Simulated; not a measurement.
# MnBa2TeO6, PBE: a self-consistent calculation at fixed positions

Program: an electronic-structure code (development build), plane waves with its own PAW datasets. The cell is strained, with displaced atoms. It was generated, and needn't be a real material.

## Input

Lengths are in Å, energies in eV and positions fractional. Keys for the starting density, mixing and convergence are left out.

```yaml
crystal:
  lattice:
    - [3.042728, 1.729439, 4.85382]
    - [-2.836982, 1.657735, 4.753145]
    - [0.040775, -3.307881, 4.775436]
  atoms:
    - { symbol: Mn, position: [0.010974, 0.967941, 0.983655] }
    - { symbol: Ba, position: [0.297743, 0.272716, 0.206372] }
    - { symbol: Ba, position: [0.752654, 0.758192, 0.760704] }
    - { symbol: Te, position: [0.51012, 0.516256, 0.468887] }
    - { symbol: O, position: [0.724065, 0.736107, 0.296856] }
    - { symbol: O, position: [0.268589, 0.743455, 0.756903] }
    - { symbol: O, position: [0.718473, 0.285954, 0.738764] }
    - { symbol: O, position: [0.736635, 0.275851, 0.23454] }
    - { symbol: O, position: [0.277688, 0.230353, 0.72449] }
    - { symbol: O, position: [0.283529, 0.748233, 0.228279] }
kpoints:
  mp_grid: { grid: [4, 4, 4], shift: [0.5, 0.5, 0.5] }
magnetization:
  spin_polarized: false
scf:
  occupations: { method: fermi_dirac }
  lower_state_search: "off"
hamiltonian:
  pseudopotentials: { kind: paw }
  xc: pbe
basis:
  ecutwfc: 420
```

## Result

- Free energy: -26183.8659 eV per cell, -2618.3866 eV per atom (its zero depends on the PAW datasets)
- Energy extrapolated to zero smearing: -26183.6919 eV per cell
- Valence electrons: 87
- k-points at the start of the run: 32
- Spin: not polarised

Electrons near each atom are the smooth valence density's integral over a sphere (radii in Å: Mn 1.40, Ba 1.40, Te 1.40, O 0.95). The spheres may overlap, only waves up to 11 Å⁻¹ are summed, and the values aren't ionic charges.

| Atom | Electrons |
|---|---|
| Mn 1 | 14.50 |
| Ba 2 | 7.43 |
| Ba 3 | 7.40 |
| Te 4 | 15.09 |
| O 5 | 5.80 |
| O 6 | 5.69 |
| O 7 | 5.68 |
| O 8 | 5.70 |
| O 9 | 5.60 |
| O 10 | 5.71 |

Long-wave Fourier components of the smooth valence density, as the integral over the cell of the density times exp(-iG·r), in electrons:

| h k l | d, Å | Re | Im |
|---|---|---|---|
| 1 0 0 | 4.878 | -6.67 | 0.18 |
| 1 1 1 | 4.792 | 1.22 | 2.48 |
| 0 0 1 | 4.707 | 1.29 | -0.58 |
| 0 1 0 | 4.699 | -2.58 | 3.89 |
| 1 0 1 | 4.159 | 22.9 | 0.86 |
| 1 1 0 | 4.125 | 23.2 | -0.60 |
| 0 1 1 | 4.103 | 22.0 | 5.29 |
| 2 1 1 | 2.991 | 16.8 | -1.34 |
| 1 -1 0 | 2.938 | 17.0 | -5.00 |
| 1 0 -1 | 2.930 | 16.3 | -6.74 |
| 1 1 2 | 2.904 | 15.4 | 4.16 |
| 1 2 1 | 2.889 | 15.4 | 0.82 |
| 0 1 -1 | 2.869 | 16.0 | -3.21 |
| 2 0 1 | 2.543 | 1.80 | -0.62 |

This state isn't known to be the ground state. Spin polarisation was switched off, and a magnetic state may lie much lower.
